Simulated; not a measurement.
# TlIn, PBEsol: a self-consistent calculation at fixed positions

Program: an electronic-structure code (development build), plane waves with its own PAW datasets. The cell is a crystal's, with a point defect. It was generated, and needn't be a real material.

## Input

Lengths are in Å, energies in eV and positions fractional. Keys for the starting density, mixing and convergence are left out.

```yaml
crystal:
  lattice:
    - [3.720404, -0.108137, 0.001737]
    - [-0.108137, 3.721373, 0.02673]
    - [0.001737, 0.02673, 3.818319]
  atoms:
    - { symbol: Tl, position: [0.517635, 0.590333, 0.482225] }
    - { symbol: In, position: [0.006933, 0.087044, 0.929521] }
kpoints:
  mp_grid: { grid: [5, 5, 5], shift: [0.5, 0.0, 0.0] }
magnetization:
  spin_polarized: false
scf:
  occupations: { method: methfessel_paxton, width: 0.0729 }
  lower_state_search: "off"
hamiltonian:
  pseudopotentials: { kind: paw }
  xc: pbesol
basis:
  ecutwfc: 420
```

## Result

- Free energy: -16820.9997 eV per cell, -8410.4998 eV per atom (its zero depends on the PAW datasets)
- Energy extrapolated to zero smearing: -16820.9997 eV per cell
- Valence electrons: 26
- k-points at the start of the run: 63
- Spin: not polarised

Electrons near each atom are the smooth valence density's integral over a sphere (radii in Å: Tl 1.40, In 1.40). The spheres may overlap, only waves up to 11 Å⁻¹ are summed, and the values aren't ionic charges.

| Atom | Electrons |
|---|---|
| Tl 1 | 11.30 |
| In 2 | 11.39 |

Long-wave Fourier components of the smooth valence density, as its integral over the cell times exp(-iG·r), in electrons:

| h k l | d, Å | Re | Im |
|---|---|---|---|
| 0 0 1 | 3.818 | -0.37 | 2.90 |
| 0 1 0 | 3.716 | 0.48 | -0.09 |
| 1 0 0 | 3.716 | 0.51 | 0.54 |
| 1 -1 0 | 2.707 | 11.5 | 6.00 |
| 0 1 1 | 2.682 | 12.1 | -3.35 |
| 1 0 1 | 2.665 | 12.2 | 2.62 |
| 1 0 -1 | 2.661 | 11.8 | -4.46 |
| 0 1 -1 | 2.644 | 8.26 | -9.28 |
| 1 1 0 | 2.554 | 9.72 | -7.11 |
| 1 -1 -1 | 2.218 | 1.15 | -1.22 |
| 1 -1 1 | 2.199 | -0.64 | 1.95 |
| 1 1 1 | 2.134 | 1.52 | 1.53 |
| 1 1 -1 | 2.113 | -0.33 | -1.41 |
| 0 0 2 | 1.909 | 6.15 | 4.18 |

This state isn't known to be the ground state.
